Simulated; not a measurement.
# Au4Li8Sb4, PBE: a self-consistent calculation at fixed positions

Program: an electronic-structure code (development build), plane waves with its own PAW datasets. The cell is strained, with displaced atoms. It was generated, and needn't be a real material.

## Input

Lengths are in Å, energies in eV and positions fractional. Keys for the starting density, mixing and convergence are left out.

```yaml
crystal:
  lattice:
    - [-3.383365, -0.038039, 3.373882]
    - [3.13195, -6.608043, 3.198545]
    - [3.19827, 6.598285, 3.112709]
  atoms:
    - { symbol: Au, position: [0.999813, 0.386363, 0.144509] }
    - { symbol: Au, position: [0.017586, 0.874221, 0.62444] }
    - { symbol: Au, position: [0.476936, 0.386704, 0.640627] }
    - { symbol: Au, position: [0.498712, 0.900707, 0.141457] }
    - { symbol: Li, position: [0.012905, 0.247212, 0.743908] }
    - { symbol: Li, position: [0.981723, 0.775907, 0.265633] }
    - { symbol: Li, position: [0.504707, 0.231397, 0.244019] }
    - { symbol: Li, position: [0.485235, 0.755056, 0.74012] }
    - { symbol: Sb, position: [0.037432, 0.007005, 0.015169] }
    - { symbol: Sb, position: [0.990982, 0.503291, 0.48346] }
    - { symbol: Sb, position: [0.506136, 0.976869, 0.495635] }
    - { symbol: Sb, position: [0.51526, 0.486979, 0.005282] }
    - { symbol: Li, position: [0.980817, 0.128794, 0.364593] }
    - { symbol: Li, position: [0.019913, 0.63267, 0.876805] }
    - { symbol: Li, position: [0.487006, 0.13084, 0.882995] }
    - { symbol: Li, position: [0.504918, 0.621, 0.370304] }
kpoints:
  mp_grid: { grid: [4, 3, 3], shift: [0.5, 0.0, 0.0] }
magnetization:
  spin_polarized: false
scf:
  occupations: { method: fermi_dirac }
  lower_state_search: "off"
hamiltonian:
  pseudopotentials: { kind: paw }
  xc: pbe
basis:
  ecutwfc: 420
```

## Result

- Free energy: -80180.3827 eV per cell, -5011.2739 eV per atom (its zero depends on the PAW datasets)
- Energy extrapolated to zero smearing: -80180.3656 eV per cell
- Valence electrons: 160
- k-points at the start of the run: 18
- Spin: not polarised

Electrons near each atom are the smooth valence density's integral over a sphere (radii in Å: Au 1.40, Li 1.40, Sb 1.40). The spheres may overlap, only waves up to 11 Å⁻¹ are summed, and the values aren't ionic charges.

| Atom | Electrons |
|---|---|
| Au 1 | 17.98 |
| Au 2 | 17.91 |
| Au 3 | 17.84 |
| Au 4 | 17.94 |
| Li 5 | 2.63 |
| Li 6 | 2.72 |
| Li 7 | 2.81 |
| Li 8 | 2.68 |
| Sb 9 | 13.23 |
| Sb 10 | 13.27 |
| Sb 11 | 13.22 |
| Sb 12 | 13.20 |
| Li 13 | 2.77 |
| Li 14 | 2.63 |
| Li 15 | 2.75 |
| Li 16 | 2.82 |

Long-wave Fourier components of the smooth valence density, as the integral over the cell of the density times exp(-iG·r), in electrons:

| h k l | d, Å | Re | Im |
|---|---|---|---|
| 0 1 0 | 7.410 | 0.71 | 0.21 |
| 0 0 1 | 7.395 | -1.85 | -5.30 |
| 0 1 -1 | 6.603 | 1.85 | -3.86 |
| 1 0 0 | 4.778 | -0.31 | -4.78 |
| 0 1 1 | 4.469 | -0.47 | -7.87 |
| 1 0 -1 | 4.034 | -5.58 | 1.85 |
| 1 1 0 | 4.027 | -1.92 | -2.38 |
| 1 -1 0 | 4.003 | -1.50 | -3.99 |
| 1 0 1 | 3.992 | 1.97 | -3.21 |
| 0 2 -1 | 3.952 | 2.72 | 2.76 |
| 0 1 -2 | 3.946 | 2.32 | 6.25 |
| 1 1 -1 | 3.901 | 35.2 | -49.5 |
| 1 -1 1 | 3.841 | 33.2 | 42.1 |
| 0 2 0 | 3.705 | 40.6 | 49.2 |

This state isn't known to be the ground state.
